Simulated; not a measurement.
# ReCo2V, PBE: a self-consistent calculation at fixed positions

Program: an electronic-structure code (development build), plane waves with its own PAW datasets. The cell is a known structure type with other elements put in, then strained and with its atoms displaced. It was generated, and needn't be a real material.

## Input

Lengths are in Å, energies in eV and positions fractional. Keys for the starting density, mixing and convergence are left out.

```yaml
crystal:
  lattice:
    - [0.018925, 2.770308, 2.771147]
    - [2.667381, 0.053021, 2.737051]
    - [2.710489, 2.779321, 0.009912]
  atoms:
    - { symbol: Re, position: [0.525474, 0.489442, 0.505692] }
    - { symbol: Co, position: [0.239052, 0.231894, 0.234024] }
    - { symbol: Co, position: [0.696533, 0.773461, 0.799753] }
    - { symbol: V, position: [0.013002, 0.978346, 0.001536] }
kpoints:
  mp_grid: { grid: [6, 6, 6], shift: [0.0, 0.5, 0.5] }
magnetization:
  spin_polarized: false
scf:
  occupations: { method: fermi_dirac }
  lower_state_search: "off"
hamiltonian:
  pseudopotentials: { kind: paw }
  xc: pbe
basis:
  ecutwfc: 420
```

## Result

- Free energy: -24029.8368 eV per cell, -6007.4592 eV per atom (its zero depends on the PAW datasets)
- Energy extrapolated to zero smearing: -24029.7500 eV per cell
- Valence electrons: 62
- k-points at the start of the run: 108
- Spin: not polarised

Electrons near each atom are the smooth valence density's integral over a sphere (radii in Å: Re 1.40, Co 1.39, V 1.40). The spheres may overlap, only waves up to 11 Å⁻¹ are summed, and the values aren't ionic charges.

| Atom | Electrons |
|---|---|
| Re 1 | 14.61 |
| Co 2 | 18.20 |
| Co 3 | 18.24 |
| V 4 | 13.36 |

Long-wave Fourier components of the smooth valence density, as its integral over the cell times exp(-iG·r), in electrons:

| h k l | d, Å | Re | Im |
|---|---|---|---|
| 1 1 1 | 3.178 | -5.21 | 1.13 |
| 0 0 1 | 3.163 | 5.32 | -0.33 |
| 1 0 0 | 3.148 | -3.30 | -0.01 |
| 0 1 0 | 3.096 | 3.36 | 0.55 |
| 1 1 0 | 2.749 | -8.42 | -4.78 |
| 1 0 1 | 2.748 | -8.79 | -4.54 |
| 0 1 1 | 2.679 | -7.41 | 3.98 |
| 2 1 1 | 1.959 | 27.7 | 3.77 |
| 1 1 2 | 1.940 | 26.7 | -0.97 |
| 0 1 -1 | 1.928 | 27.9 | 2.86 |
| 1 0 -1 | 1.927 | 26.2 | 4.38 |
| 1 2 1 | 1.910 | 26.6 | 1.78 |
| 1 -1 0 | 1.896 | 26.3 | 1.78 |
| 2 1 2 | 1.670 | 5.82 | 1.55 |

This state isn't known to be the ground state.
